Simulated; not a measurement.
# Ba2Co2S4, r2SCAN: a self-consistent calculation at fixed positions

Program: an electronic-structure code (development build), plane waves with its own PAW datasets. The cell is strained, with displaced atoms. It was generated, and needn't be a real material.

## Input

Lengths are in Å, energies in eV and positions fractional. Keys for the starting density, mixing and convergence are left out.

```yaml
crystal:
  lattice:
    - [4.501946, -0.047206, 0.015643]
    - [-0.092255, 8.963585, 0.155072]
    - [-0.018134, 0.079649, 4.476507]
  atoms:
    - { symbol: Ba, position: [0.737169, 0.234961, 0.790551] }
    - { symbol: Ba, position: [0.235773, 0.79434, 0.23904] }
    - { symbol: Co, position: [0.693176, 0.586777, 0.687215] }
    - { symbol: Co, position: [0.221312, 0.422556, 0.279456] }
    - { symbol: S, position: [0.720394, 0.842559, 0.705203] }
    - { symbol: S, position: [0.220582, 0.152283, 0.279182] }
    - { symbol: S, position: [0.732233, 0.507423, 0.202983] }
    - { symbol: S, position: [0.271788, 0.503723, 0.700524] }
kpoints:
  mp_grid: { grid: [4, 2, 4], shift: [0.0, 0.0, 0.5] }
magnetization:
  spin_polarized: false
scf:
  occupations: { method: fermi_dirac }
  lower_state_search: "off"
hamiltonian:
  pseudopotentials: { kind: paw }
  xc: r2scan
basis:
  ecutwfc: 500
```

## Result

- Free energy: -25824.6670 eV per cell, -3228.0834 eV per atom (its zero depends on the PAW datasets)
- Energy extrapolated to zero smearing: -25824.5768 eV per cell
- Valence electrons: 78
- k-points at the start of the run: 16
- Spin: not polarised

Electrons near each atom are the smooth valence density's integral over a sphere (radii in Å: Ba 1.40, Co 1.39, S 1.32). The spheres may overlap, only waves up to 11 Å⁻¹ are summed, and the values aren't ionic charges.

| Atom | Electrons |
|---|---|
| Ba 1 | 7.36 |
| Ba 2 | 7.36 |
| Co 3 | 17.05 |
| Co 4 | 16.87 |
| S 5 | 5.35 |
| S 6 | 5.30 |
| S 7 | 5.46 |
| S 8 | 5.77 |

Long-wave Fourier components of the smooth valence density, as the integral over the cell of the density times exp(-iG·r), in electrons:

| h k l | d, Å | Re | Im |
|---|---|---|---|
| 0 1 0 | 8.958 | -29.9 | 1.02 |
| 1 0 0 | 4.501 | -3.51 | -0.67 |
| 0 2 0 | 4.479 | 9.43 | 0.43 |
| 0 0 1 | 4.474 | -8.54 | -1.19 |
| 0 1 1 | 4.060 | -3.24 | -2.88 |
| 1 -1 0 | 4.056 | 12.8 | 4.08 |
| 1 1 0 | 3.989 | -6.69 | -4.21 |
| 0 1 -1 | 3.948 | 15.7 | -2.88 |
| 0 2 1 | 3.223 | 13.9 | -0.07 |
| 1 -2 0 | 3.208 | -20.2 | -7.50 |
| 1 0 -1 | 3.173 | 32.5 | 8.10 |
| 1 0 1 | 3.173 | -29.8 | -8.41 |
| 1 2 0 | 3.143 | 17.1 | 2.96 |
| 0 2 -1 | 3.111 | -22.5 | 4.22 |

This state isn't known to be the ground state. Spin polarisation was switched off, and a magnetic state may lie much lower.
